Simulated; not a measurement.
# Co2Lu, r2SCAN +U: a self-consistent calculation at fixed positions

Program: an electronic-structure code (development build), plane waves with its own PAW datasets. The cell is a known structure type with other elements put in, at an estimated volume. It was generated, and needn't be a real material.

## Input

Lengths are in Å, energies in eV and positions fractional. Keys for the starting density, mixing and convergence are left out.

```yaml
crystal:
  lattice:
    - [1.724505, 2.986926, 0.0]
    - [-1.724505, 2.986926, 0.0]
    - [0.0, 0.0, 3.96785]
  atoms:
    - { symbol: Co, position: [0.3333, 0.3334, 0.5] }
    - { symbol: Co, position: [0.6666, 0.6667, 0.5] }
    - { symbol: Lu, position: [0.0, 0.0, 0.0] }
kpoints:
  mp_grid: { grid: [6, 6, 5], shift: [0.0, 0.0, 0.5] }
magnetization:
  spin_polarized: false
scf:
  occupations: { method: fermi_dirac, width: 0.015 }
  lower_state_search: "off"
hamiltonian:
  pseudopotentials: { kind: paw }
  xc: r2scan
  hubbard:
    projectors: all-electron-ortho-atomic
    sites: [{ species: Co, l: d, u_eff: 1.88 }]
basis:
  ecutwfc: 500
```

## Result

- Free energy: -25002.6112 eV per cell, -8334.2037 eV per atom (its zero depends on the PAW datasets)
- Energy extrapolated to zero smearing: -25002.6104 eV per cell
- Valence electrons: 59
- k-points at the start of the run: 39
- Spin: not polarised

Electrons near each atom are the smooth valence density's integral over a sphere (radii in Å: Co 1.39, Lu 1.40). The spheres may overlap, only waves up to 11 Å⁻¹ are summed, and the values aren't ionic charges.

| Atom | Electrons |
|---|---|
| Co 1 | 18.13 |
| Co 2 | 18.13 |
| Lu 3 | 23.09 |

Eigenvalues of the Hubbard occupation matrices (for one spin):

- Co 1 3d: 0.78 0.78 0.79 0.79 0.86
- Co 2 3d: 0.78 0.78 0.79 0.79 0.86

Long-wave Fourier components of the smooth valence density, as the integral over the cell of the density times exp(-iG·r), in electrons:

| h k l | d, Å | Re | Im |
|---|---|---|---|
| 0 0 1 | 3.968 | -8.75 | 0.00 |
| 0 1 0 | 2.987 | 4.55 | 0.00 |
| 1 0 0 | 2.987 | 4.55 | 0.00 |
| 1 1 0 | 2.987 | 4.56 | 0.00 |
| 0 1 1 | 2.386 | 25.7 | 0.00 |
| 0 1 -1 | 2.386 | 25.7 | 0.00 |
| 1 0 1 | 2.386 | 25.7 | 0.00 |
| 1 0 -1 | 2.386 | 25.7 | 0.00 |
| 1 1 1 | 2.386 | 25.7 | 0.00 |
| 1 1 -1 | 2.386 | 25.7 | 0.00 |
| 0 0 2 | 1.984 | 31.3 | 0.00 |
| 1 -1 0 | 1.724 | 27.2 | 0.01 |
| 1 2 0 | 1.724 | 27.2 | -0.01 |
| 2 1 0 | 1.724 | 27.2 | 0.01 |

This state isn't known to be the ground state. Spin polarisation was switched off, and a magnetic state may lie much lower.
